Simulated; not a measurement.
# Zn2O7C2F2, BLYP: a self-consistent calculation at fixed positions

Program: an electronic-structure code (development build), plane waves with its own PAW datasets. The cell is a known structure type with other elements put in, then strained and with its atoms displaced. It was generated, and needn't be a real material.

## Input

Lengths are in Å, energies in eV and positions fractional. Keys for the starting density, mixing and convergence are left out.

```yaml
crystal:
  lattice:
    - [-4.681141, 0.006242, 0.000677]
    - [-0.000643, -0.003492, 4.453373]
    - [-0.00941, 6.865269, 2.221329]
  atoms:
    - { symbol: Zn, position: [0.982431, 0.12342, 0.758042] }
    - { symbol: Zn, position: [0.013194, 0.881555, 0.238858] }
    - { symbol: O, position: [0.482268, 0.295034, 0.766805] }
    - { symbol: O, position: [0.494361, 0.06682, 0.216357] }
    - { symbol: O, position: [0.285025, 0.661596, 0.610429] }
    - { symbol: O, position: [0.713032, 0.309889, 0.359898] }
    - { symbol: O, position: [0.731572, 0.668549, 0.632519] }
    - { symbol: O, position: [0.301992, 0.314422, 0.374991] }
    - { symbol: C, position: [0.492786, 0.547389, 0.684867] }
    - { symbol: C, position: [0.511001, 0.208175, 0.326194] }
    - { symbol: F, position: [0.743433, 0.775064, 0.988384] }
    - { symbol: F, position: [0.258955, 0.791978, 0.988538] }
    - { symbol: O, position: [0.002999, 0.283804, 0.008839] }
kpoints:
  mp_grid: { grid: [4, 4, 3], shift: [0.0, 0.5, 0.0] }
magnetization:
  spin_polarized: false
scf:
  occupations: { method: fermi_dirac }
  lower_state_search: "off"
hamiltonian:
  pseudopotentials: { kind: paw }
  xc: blyp
basis:
  ecutwfc: 420
```

## Result

- Free energy: -12748.1029 eV per cell, -980.6233 eV per atom (its zero depends on the PAW datasets)
- Energy extrapolated to zero smearing: -12747.8985 eV per cell
- Valence electrons: 88
- k-points at the start of the run: 24
- Spin: not polarised

Electrons near each atom are the smooth valence density's integral over a sphere (radii in Å: Zn 1.40, O 0.95, C 1.06, F 0.96). The spheres may overlap, only waves up to 11 Å⁻¹ are summed, and the values aren't ionic charges.

| Atom | Electrons |
|---|---|
| Zn 1 | 10.72 |
| Zn 2 | 10.75 |
| O 3 | 6.20 |
| O 4 | 6.07 |
| O 5 | 6.08 |
| O 6 | 6.17 |
| O 7 | 5.91 |
| O 8 | 6.00 |
| C 9 | 7.67 |
| C 10 | 7.89 |
| F 11 | 6.53 |
| F 12 | 6.53 |
| O 13 | 5.32 |

Long-wave Fourier components of the smooth valence density, as its integral over the cell times exp(-iG·r), in electrons:

| h k l | d, Å | Re | Im |
|---|---|---|---|
| 0 0 1 | 6.867 | 3.56 | 0.31 |
| 1 0 0 | 4.681 | 3.27 | -0.31 |
| 0 1 0 | 4.238 | 7.58 | -2.70 |
| 0 1 1 | 4.234 | 8.96 | -2.65 |
| 1 0 1 | 3.873 | 7.90 | 0.91 |
| 1 0 -1 | 3.863 | 10.5 | -0.03 |
| 0 0 2 | 3.433 | -13.8 | 0.04 |
| 0 1 -1 | 3.195 | 10.2 | 14.8 |
| 0 1 2 | 3.190 | 5.68 | 15.9 |
| 1 -1 0 | 3.143 | 10.9 | -3.63 |
| 1 1 1 | 3.142 | 9.19 | -0.26 |
| 1 1 0 | 3.141 | 12.0 | 3.47 |
| 1 -1 -1 | 3.139 | 12.7 | -4.41 |
| 1 0 2 | 2.772 | -2.15 | -2.71 |

This state isn't known to be the ground state.
